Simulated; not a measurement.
# K2CdSe2O6, PBE with spin-orbit coupling: a self-consistent calculation at fixed positions

Program: an electronic-structure code (development build), plane waves with its own PAW datasets. The cell is strained, with displaced atoms. It was generated, and needn't be a real material.

## Input

Lengths are in Å, energies in eV and positions fractional. Keys for the starting density, mixing and convergence are left out.

```yaml
crystal:
  lattice:
    - [5.604531, 0.001379, -0.075532]
    - [-2.801071, 4.867171, 0.038829]
    - [-0.084531, -3.243876, 6.223615]
  atoms:
    - { symbol: K, position: [0.798003, 0.5987, 0.406136] }
    - { symbol: K, position: [0.171702, 0.373486, 0.569676] }
    - { symbol: Cd, position: [0.997432, 0.015512, 0.009277] }
    - { symbol: Se, position: [0.620667, 0.278232, 0.856318] }
    - { symbol: Se, position: [0.385172, 0.762077, 0.153915] }
    - { symbol: O, position: [0.73309, 0.017715, 0.748894] }
    - { symbol: O, position: [0.723259, 0.486893, 0.765219] }
    - { symbol: O, position: [0.251016, 0.98272, 0.758058] }
    - { symbol: O, position: [0.268662, 0.975896, 0.247824] }
    - { symbol: O, position: [0.727214, 0.973664, 0.237594] }
    - { symbol: O, position: [0.228846, 0.486326, 0.23156] }
kpoints:
  mp_grid: { grid: [4, 4, 3], shift: [0.0, 0.0, 0.0] }
magnetization:
  noncollinear: true
  spin_orbit: true
scf:
  occupations: { method: fermi_dirac }
hamiltonian:
  pseudopotentials: { kind: paw_fr }
  xc: pbe
basis:
  ecutwfc: 420
```

## Result

- Free energy: -25671.3501 eV per cell, -2333.7591 eV per atom (its zero depends on the PAW datasets)
- Energy extrapolated to zero smearing: -25671.3501 eV per cell
- Valence electrons: 106
- k-points at the start of the run: 26
- Spin: spinor wavefunctions, with every site's spin moment under 0.01 μB

Electrons near each atom are the smooth valence density's integral over a sphere (radii in Å: K 1.40, Cd 1.40, Se 1.40, O 0.95). The spheres may overlap, only waves up to 11 Å⁻¹ are summed, and the values aren't ionic charges.

| Atom | Electrons |
|---|---|
| K 1 | 7.85 |
| K 2 | 7.87 |
| Cd 3 | 18.76 |
| Se 4 | 17.76 |
| Se 5 | 17.91 |
| O 6 | 5.67 |
| O 7 | 6.21 |
| O 8 | 5.69 |
| O 9 | 5.91 |
| O 10 | 5.90 |
| O 11 | 5.84 |

Long-wave Fourier components of the smooth valence density, as its integral over the cell times exp(-iG·r), in electrons:

| h k l | d, Å | Re | Im |
|---|---|---|---|
| 0 0 1 | 6.223 | 23.5 | -2.48 |
| 1 -1 0 | 4.726 | 1.18 | 0.33 |
| 0 1 -1 | 4.710 | -2.62 | 1.25 |
| 1 0 0 | 4.675 | 0.29 | 0.95 |
| 1 0 -1 | 4.350 | 18.6 | 1.76 |
| 0 1 0 | 4.317 | 15.3 | -1.47 |
| 1 -1 1 | 4.266 | 23.2 | 0.92 |
| 1 -1 -1 | 3.405 | -15.8 | -0.92 |
| 0 1 -2 | 3.368 | -14.9 | 1.04 |
| 1 0 1 | 3.327 | -16.0 | -0.07 |
| 0 0 2 | 3.111 | -14.3 | -1.00 |
| 1 0 -2 | 2.994 | 43.9 | 2.23 |
| 0 1 1 | 2.963 | 39.7 | -2.89 |
| 1 -1 2 | 2.926 | 47.1 | 2.42 |

This state isn't known to be the ground state.
